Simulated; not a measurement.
# Si2DyAu2, r2SCAN +U: a self-consistent calculation at fixed positions

Program: an electronic-structure code (development build), plane waves with its own PAW datasets. The cell is a slab in vacuum. It was generated, and needn't be a real material.

## Input

Lengths are in Å, energies in eV and positions fractional. Keys for the starting density, mixing and convergence are left out.

```yaml
crystal:
  lattice:
    - [5.943373, 0.0, 0.0]
    - [-1.223453, -3.971997, 0.0]
    - [0.0, 0.0, 19.92164352]
  atoms:
    - { symbol: Si, position: [0.993007, 0.48363, 0.54251088] }
    - { symbol: Si, position: [0.365231, 0.675945, 0.50164126] }
    - { symbol: Dy, position: [0.042978, 0.010038, 0.42667162] }
    - { symbol: Au, position: [0.748684, 0.865796, 0.57332838] }
    - { symbol: Au, position: [0.606353, 0.308416, 0.47365671] }
kpoints:
  mp_grid: { grid: [3, 5, 1], shift: [0.0, 0.5, 0.0] }
magnetization:
  spin_polarized: false
scf:
  occupations: { method: fermi_dirac }
hamiltonian:
  pseudopotentials: { kind: paw }
  xc: r2scan
  hubbard:
    projectors: all-electron-ortho-atomic
    sites: [{ species: Dy, l: f, u: 5.85, j: 0.54 }]
efield:
  axis: 3
  dipole_correction: true
  amplitude: -0.16
basis:
  ecutwfc: 500
```

## Result

- Free energy: -38216.2651 eV per cell, -7643.2530 eV per atom (its zero depends on the PAW datasets)
- Energy extrapolated to zero smearing: -38216.2015 eV per cell
- Valence electrons: 66
- k-points at the start of the run: 8
- Spin: not polarised

Electrons near each atom are the smooth valence density's integral over a sphere (radii in Å: Si 1.40, Dy 1.40, Au 1.40). The spheres may overlap, only waves up to 11 Å⁻¹ are summed, and the values aren't ionic charges.

| Atom | Electrons |
|---|---|
| Si 1 | 3.37 |
| Si 2 | 3.42 |
| Dy 3 | 17.86 |
| Au 4 | 17.83 |
| Au 5 | 17.92 |

Eigenvalues of the Hubbard occupation matrices (for one spin):

- Dy 3 4f: 0.00 0.00 0.96 0.99 1.00 1.00 1.00

Long-wave Fourier components of the smooth valence density, as its integral over the cell times exp(-iG·r), in electrons:

| h k l | d, Å | Re | Im |
|---|---|---|---|
| 0 0 1 | 19.922 | -60.7 | -2.33 |
| 0 0 2 | 9.961 | 46.3 | 4.57 |
| 0 0 3 | 6.641 | -27.0 | -6.62 |
| 1 0 0 | 5.680 | 4.16 | 20.1 |
| 1 0 1 | 5.462 | -10.0 | -22.8 |
| 1 0 -1 | 5.462 | 4.89 | -14.2 |
| 0 0 4 | 4.980 | 7.61 | 8.29 |
| 1 0 2 | 4.934 | 11.0 | 21.4 |
| 1 0 -2 | 4.934 | -14.4 | 7.05 |
| 1 0 3 | 4.316 | -7.02 | -16.2 |
| 1 0 -3 | 4.316 | 21.4 | -0.81 |
| 0 0 5 | 3.984 | 7.63 | -9.36 |
| 0 1 0 | 3.972 | 16.4 | -2.18 |
| 0 1 1 | 3.895 | -21.2 | 0.99 |

A later search on this cell and these settings reached a lower state, so the state above isn't the ground state.
